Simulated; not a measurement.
# Li2Sm2S4, r2SCAN +U: a self-consistent calculation at fixed positions

Program: an electronic-structure code (development build), plane waves with its own PAW datasets. The cell is a known structure type with other elements put in, at an estimated volume. It was generated, and needn't be a real material.

## Input

Lengths are in Å, energies in eV and positions fractional. Keys for the starting density, mixing and convergence are left out.

```yaml
crystal:
  lattice:
    - [1.95806212, 3.39146014, 0.0]
    - [-3.91612423, 6.78292029, 0.0]
    - [-1.95806212, 1.13048334, 6.46475657]
  atoms:
    - { symbol: Li, position: [0.0, 0.0, 0.0] }
    - { symbol: Li, position: [0.0, 0.5, 0.0] }
    - { symbol: Sm, position: [0.5, 0.0, 0.5], spin: 5.0 }
    - { symbol: Sm, position: [0.5, 0.5, 0.5], spin: 5.0 }
    - { symbol: S, position: [0.24332, 0.25668, 0.72996] }
    - { symbol: S, position: [0.24332, 0.75668, 0.72996] }
    - { symbol: S, position: [0.75668, 0.24332, 0.27004] }
    - { symbol: S, position: [0.75668, 0.74332, 0.27004] }
kpoints:
  mp_grid: { grid: [5, 3, 3], shift: [0.5, 0.0, 0.0] }
magnetization:
  spin_polarized: true
scf:
  occupations: { method: cold, width: 0.0574 }
hamiltonian:
  pseudopotentials: { kind: paw }
  xc: r2scan
  hubbard: { projectors: atomic, sites: [{ species: Sm, l: f, u_eff: 4.01 }] }
basis:
  ecutwfc: 500
```

## Result

- Free energy: -20563.8750 eV per cell, -2570.4844 eV per atom (its zero depends on the PAW datasets)
- Energy extrapolated to zero smearing: -20563.8750 eV per cell
- Valence electrons: 62
- k-points at the start of the run: 23 (the crystal's symmetry wasn't imposed)
- Spin: collinear
- Total spin moment of the cell: about 10.0 μB

Electrons near each atom are the smooth valence density's integral over a sphere (radii in Å: Li 1.40, Sm 1.40, S 1.32). The spheres may overlap, only waves up to 11 Å⁻¹ are summed, and the values aren't ionic charges. The spin moments are the program's own, from other spheres that don't overlap.

| Atom | Electrons | Spin moment, μB |
|---|---|---|
| Li 1 | 2.37 | -0.01 |
| Li 2 | 2.37 | -0.01 |
| Sm 3 | 13.67 | 5.02 |
| Sm 4 | 13.67 | 5.02 |
| S 5 | 5.47 | -0.05 |
| S 6 | 5.47 | -0.05 |
| S 7 | 5.47 | -0.05 |
| S 8 | 5.47 | -0.05 |

Long-wave Fourier components of the smooth valence density, as the integral over the cell of the density times exp(-iG·r), in electrons:

| h k l | d, Å | Re | Im |
|---|---|---|---|
| 0 0 1 | 6.465 | -24.6 | 0.00 |
| 0 2 1 | 3.341 | -14.5 | 0.00 |
| 1 0 0 | 3.341 | -14.5 | 0.00 |
| 1 2 0 | 3.341 | -14.5 | 0.00 |
| 0 0 2 | 3.232 | 10.4 | 0.00 |
| 0 2 0 | 3.201 | 9.94 | 0.00 |
| 1 0 -1 | 3.201 | 9.94 | 0.00 |
| 1 2 1 | 3.201 | 9.94 | 0.00 |
| 0 2 2 | 2.779 | 28.5 | 0.00 |
| 1 0 1 | 2.779 | 28.6 | 0.00 |
| 1 2 -1 | 2.779 | 28.5 | 0.00 |
| 1 0 -2 | 2.553 | -9.36 | 0.00 |
| 0 2 -1 | 2.553 | -9.37 | 0.00 |
| 1 2 2 | 2.553 | -9.37 | 0.00 |

This state isn't known to be the ground state. An open f shell has many self-consistent states, and a run often ends in a higher one.
